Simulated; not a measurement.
# GeS3SrLi2, r2SCAN: a self-consistent calculation at fixed positions

Program: an electronic-structure code (development build), plane waves with its own PAW datasets. The cell is a crystal's, with a point defect. It was generated, and needn't be a real material.

## Input

Lengths are in Å, energies in eV and positions fractional. Keys for the starting density, mixing and convergence are left out.

```yaml
crystal:
  lattice:
    - [-3.465458, 3.116052, 3.728126]
    - [3.382533, -3.412642, 3.908463]
    - [3.299806, 3.246989, -3.978454]
  atoms:
    - { symbol: Ge, position: [0.528343, 0.527105, 0.037654] }
    - { symbol: S, position: [0.093739, 0.512612, 0.956799] }
    - { symbol: S, position: [0.510501, 0.099416, 0.985585] }
    - { symbol: S, position: [0.855938, 0.821179, 0.370556] }
    - { symbol: Sr, position: [0.014449, 0.980986, 0.978507] }
    - { symbol: Li, position: [0.765636, 0.241845, 0.51183] }
    - { symbol: Li, position: [0.261553, 0.731836, 0.500801] }
kpoints:
  mp_grid: { grid: [4, 4, 4], shift: [0.0, 0.0, 0.0] }
magnetization:
  spin_polarized: false
scf:
  occupations: { method: fermi_dirac, width: 0.0125 }
  lower_state_search: "off"
hamiltonian:
  pseudopotentials: { kind: paw }
  xc: r2scan
basis:
  ecutwfc: 500
```

## Result

- Free energy: -10991.0230 eV per cell, -1570.1461 eV per atom (its zero depends on the PAW datasets)
- Energy extrapolated to zero smearing: -10991.0230 eV per cell
- Valence electrons: 48
- k-points at the start of the run: 36
- Spin: not polarised

Electrons near each atom are the smooth valence density's integral over a sphere (radii in Å: Ge 1.40, S 1.32, Sr 1.40, Li 1.40). The spheres may overlap, only waves up to 11 Å⁻¹ are summed, and the values aren't ionic charges.

| Atom | Electrons |
|---|---|
| Ge 1 | 13.61 |
| S 2 | 5.43 |
| S 3 | 5.37 |
| S 4 | 5.98 |
| Sr 5 | 7.99 |
| Li 6 | 3.01 |
| Li 7 | 2.72 |

Long-wave Fourier components of the smooth valence density, as its integral over the cell times exp(-iG·r), in electrons:

| h k l | d, Å | Re | Im |
|---|---|---|---|
| 1 0 -1 | 5.082 | -11.2 | -5.44 |
| 0 1 -1 | 5.075 | -10.1 | -3.62 |
| 0 1 0 | 4.960 | -3.79 | 4.56 |
| 1 -1 0 | 4.722 | 10.5 | -1.95 |
| 1 0 0 | 4.695 | -2.68 | 2.73 |
| 0 0 1 | 4.482 | 18.9 | -2.93 |
| 1 1 -1 | 3.809 | 6.25 | -0.01 |
| 1 -1 -1 | 3.337 | 11.8 | 3.39 |
| 1 -1 1 | 3.171 | 10.5 | -6.09 |
| 0 2 -1 | 3.027 | 20.8 | -6.50 |
| 1 1 -2 | 3.012 | 17.4 | 5.83 |
| 2 0 -1 | 2.906 | 18.7 | -8.43 |
| 1 -2 0 | 2.821 | -3.32 | -8.50 |
| 1 1 0 | 2.804 | 11.9 | 2.10 |

This state isn't known to be the ground state.
